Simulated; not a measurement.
# I2Tb2O2, ωPBEh: a self-consistent calculation at fixed positions

Program: an electronic-structure code (development build), plane waves with its own PAW datasets. The cell is a known structure type with other elements put in, at an estimated volume. It was generated, and needn't be a real material.

## Input

Lengths are in Å, energies in eV and positions fractional. Keys for the starting density, mixing and convergence are left out.

```yaml
crystal:
  lattice:
    - [3.945713, 0.0, 0.0]
    - [0.0, 3.945713, 0.0]
    - [0.0, 0.0, 9.304453]
  atoms:
    - { symbol: I, position: [0.0, 0.5, 0.68] }
    - { symbol: I, position: [0.5, 0.0, 0.32] }
    - { symbol: Tb, position: [0.0, 0.5, 0.125], spin: 6.0 }
    - { symbol: Tb, position: [0.5, 0.0, 0.875], spin: -6.0 }
    - { symbol: O, position: [0.0, 0.0, 0.0] }
    - { symbol: O, position: [0.5, 0.5, 0.0] }
kpoints:
  mp_grid: { grid: [3, 3, 1], shift: [0, 0, 0] }
magnetization:
  spin_polarized: true
scf:
  occupations: { method: gaussian, width: 0.0185 }
hamiltonian:
  pseudopotentials: { kind: paw }
  xc: wpbeh
basis:
  ecutwfc: 420
```

## Result

The hybrid ran on the mesh above. Its free energy and density were then corrected to a 5×5×2 mesh, by adding the change that a PBE run showed between the two meshes.

- Free energy: -36051.7940 eV per cell, -6008.6323 eV per atom (its zero depends on the PAW datasets)
- Valence electrons: 84
- Spin: collinear
- Total spin moment of the cell: about 0.0 μB

Electrons near each atom are the smooth valence density's integral over a sphere (radii in Å: I 1.40, Tb 1.40, O 0.95). The spheres may overlap, only waves up to 11 Å⁻¹ are summed, and the values aren't ionic charges. The spin moments are the program's own, from other spheres that don't overlap.

| Atom | Electrons | Spin moment, μB |
|---|---|---|
| I 1 | 15.16 | 0.01 |
| I 2 | 15.16 | -0.01 |
| Tb 3 | 16.71 | 5.92 |
| Tb 4 | 16.71 | -5.92 |
| O 5 | 5.77 | 0.00 |
| O 6 | 5.77 | 0.00 |

Long-wave Fourier components of the smooth valence density, as its integral over the cell times exp(-iG·r), in electrons:

| h k l | d, Å | Re | Im |
|---|---|---|---|
| 0 0 1 | 9.305 | 23.2 | 0.00 |
| 0 0 2 | 4.652 | -6.07 | 0.00 |
| 0 1 1 | 3.633 | 0.00 | -2.89 |
| 0 1 -1 | 3.633 | 0.00 | 2.89 |
| 1 0 1 | 3.633 | 0.00 | 2.89 |
| 1 0 -1 | 3.633 | 0.00 | -2.89 |
| 0 0 3 | 3.102 | 12.8 | 0.00 |
| 0 1 2 | 3.009 | 0.00 | 38.6 |
| 0 1 -2 | 3.009 | 0.00 | -38.6 |
| 1 0 2 | 3.009 | 0.00 | -38.6 |
| 1 0 -2 | 3.009 | 0.00 | 38.6 |
| 1 1 0 | 2.790 | -31.8 | 0.00 |
| 1 -1 0 | 2.790 | -31.8 | 0.00 |
| 1 1 1 | 2.672 | 1.39 | 0.00 |

This state isn't known to be the ground state. A hybrid can settle in a wrong state on a partly filled d or f shell, so these values are doubtful.
